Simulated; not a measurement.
# Ag2Fe2Se4, a composed functional: a self-consistent calculation at fixed positions

Program: an electronic-structure code (development build), plane waves with its own PAW datasets. The cell is a known structure type with other elements put in, at an estimated volume. It was generated, and needn't be a real material.

## Input

Lengths are in Å, energies in eV and positions fractional. Keys for the starting density, mixing and convergence are left out.

```yaml
crystal:
  lattice:
    - [0.0, 5.68695, 0.0]
    - [5.68695, 0.0, 0.0]
    - [2.843475, 2.843475, -5.589274]
  atoms:
    - { symbol: Ag, position: [0.0, 0.0, 0.0] }
    - { symbol: Ag, position: [0.75, 0.25, 0.5] }
    - { symbol: Fe, position: [0.5, 0.5, 0.0] }
    - { symbol: Fe, position: [0.25, 0.75, 0.5] }
    - { symbol: Se, position: [0.375, 0.395, 0.75] }
    - { symbol: Se, position: [0.605, 0.125, 0.25] }
    - { symbol: Se, position: [0.875, 0.855, 0.75] }
    - { symbol: Se, position: [0.145, 0.625, 0.25] }
kpoints:
  mp_grid: { grid: [4, 4, 3], shift: [0.5, 0.5, 0.0] }
magnetization:
  spin_polarized: false
scf:
  occupations: { method: fermi_dirac }
  lower_state_search: "off"
hamiltonian:
  pseudopotentials: { kind: paw }
  xc: { exchange: r2scan, correlation: pbe }
basis:
  ecutwfc: 500
```

## Result

- Free energy: -46087.0461 eV per cell, -5760.8808 eV per atom (its zero depends on the PAW datasets)
- Energy extrapolated to zero smearing: -46086.9301 eV per cell
- Valence electrons: 134
- k-points at the start of the run: 16
- Spin: not polarised

Electrons near each atom are the smooth valence density's integral over a sphere (radii in Å: Ag 1.40, Fe 1.40, Se 1.40). The spheres may overlap, only waves up to 11 Å⁻¹ are summed, and the values aren't ionic charges.

| Atom | Electrons |
|---|---|
| Ag 1 | 18.19 |
| Ag 2 | 18.19 |
| Fe 3 | 15.57 |
| Fe 4 | 15.57 |
| Se 5 | 15.18 |
| Se 6 | 15.18 |
| Se 7 | 15.18 |
| Se 8 | 15.18 |

Long-wave Fourier components of the smooth valence density, as the integral over the cell of the density times exp(-iG·r), in electrons:

| h k l | d, Å | Re | Im |
|---|---|---|---|
| 0 1 0 | 5.069 | -0.18 | 0.18 |
| 1 0 0 | 5.069 | -0.18 | -0.18 |
| 0 1 1 | 5.069 | -0.18 | -0.18 |
| 1 0 1 | 5.069 | -0.18 | 0.18 |
| 1 1 0 | 3.264 | 50.5 | 45.4 |
| 1 -1 1 | 3.264 | 50.5 | 45.4 |
| 1 -1 -1 | 3.264 | 50.5 | -45.4 |
| 1 1 2 | 3.264 | 50.5 | -45.4 |
| 0 1 2 | 3.117 | 3.36 | -3.36 |
| 0 1 -1 | 3.117 | 3.36 | 3.36 |
| 1 0 2 | 3.117 | 3.36 | 3.36 |
| 1 0 -1 | 3.117 | 3.36 | -3.36 |
| 0 2 1 | 2.844 | 5.13 | 0.00 |
| 2 0 1 | 2.844 | 5.13 | 0.00 |

This state isn't known to be the ground state. Spin polarisation was switched off, and a magnetic state may lie much lower.
